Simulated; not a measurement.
# SH2, PBE: a self-consistent calculation at fixed positions

Program: an electronic-structure code (development build), plane waves with its own PAW datasets. The system is an isolated atom, molecule or cluster in a periodic box.

## Input

Lengths are in Å, energies in eV and positions fractional. Keys for the starting density, mixing and convergence are left out.

```yaml
crystal:
  lattice:
    - [13.370738, 0.0, 0.0]
    - [0.0, 12.219023, 0.0]
    - [0.0, 0.0, 12.28405]
  atoms:
    - { symbol: S, position: [0.4984114, 0.467098982, 0.535373664] }
    - { symbol: H, position: [0.573135525, 0.495134189, 0.464626336] }
    - { symbol: H, position: [0.426864475, 0.532901018, 0.501854137] }
kpoints:
  mp_grid: { grid: [1, 1, 1], shift: [0.0, 0.0, 0.0] }
magnetization:
  spin_polarized: false
scf:
  occupations: { method: fermi_dirac }
  lower_state_search: "off"
hamiltonian:
  pseudopotentials: { kind: paw }
  xc: pbe
basis:
  ecutwfc: 420
```

## Result

- Free energy: -934.0238 eV per cell, -311.3413 eV per atom (its zero depends on the PAW datasets)
- Energy extrapolated to zero smearing: -934.0238 eV per cell
- Valence electrons: 8
- k-points at the start of the run: 1
- Spin: not polarised

Electrons near each atom are the smooth valence density's integral over a sphere (radii in Å: S 1.32, H 0.66). The spheres may overlap, only waves up to 11 Å⁻¹ are summed, and the values aren't ionic charges.

| Atom | Electrons |
|---|---|
| S 1 | 5.63 |
| H 2 | 0.73 |
| H 3 | 0.78 |

Long-wave Fourier components of the smooth valence density, as its integral over the cell times exp(-iG·r), in electrons:

| h k l | d, Å | Re | Im |
|---|---|---|---|
| 1 0 0 | 13.371 | -7.54 | -0.06 |
| 0 0 1 | 12.284 | -7.45 | 1.12 |
| 0 1 0 | 12.219 | -7.47 | -1.06 |
| 1 0 1 | 9.046 | 7.09 | -1.02 |
| 1 0 -1 | 9.046 | 6.95 | 1.16 |
| 1 1 0 | 9.020 | 7.08 | 1.07 |
| 1 -1 0 | 9.020 | 6.99 | -0.98 |
| 0 1 1 | 8.663 | 7.16 | -0.06 |
| 0 1 -1 | 8.663 | 6.75 | 2.01 |
| 1 1 1 | 7.270 | -6.86 | 0.00 |
| 1 1 -1 | 7.270 | -6.33 | -2.00 |
| 1 -1 1 | 7.270 | -6.37 | 1.90 |
| 1 -1 -1 | 7.270 | -6.64 | -0.11 |
| 2 0 0 | 6.685 | 6.29 | 0.10 |

This state isn't known to be the ground state.
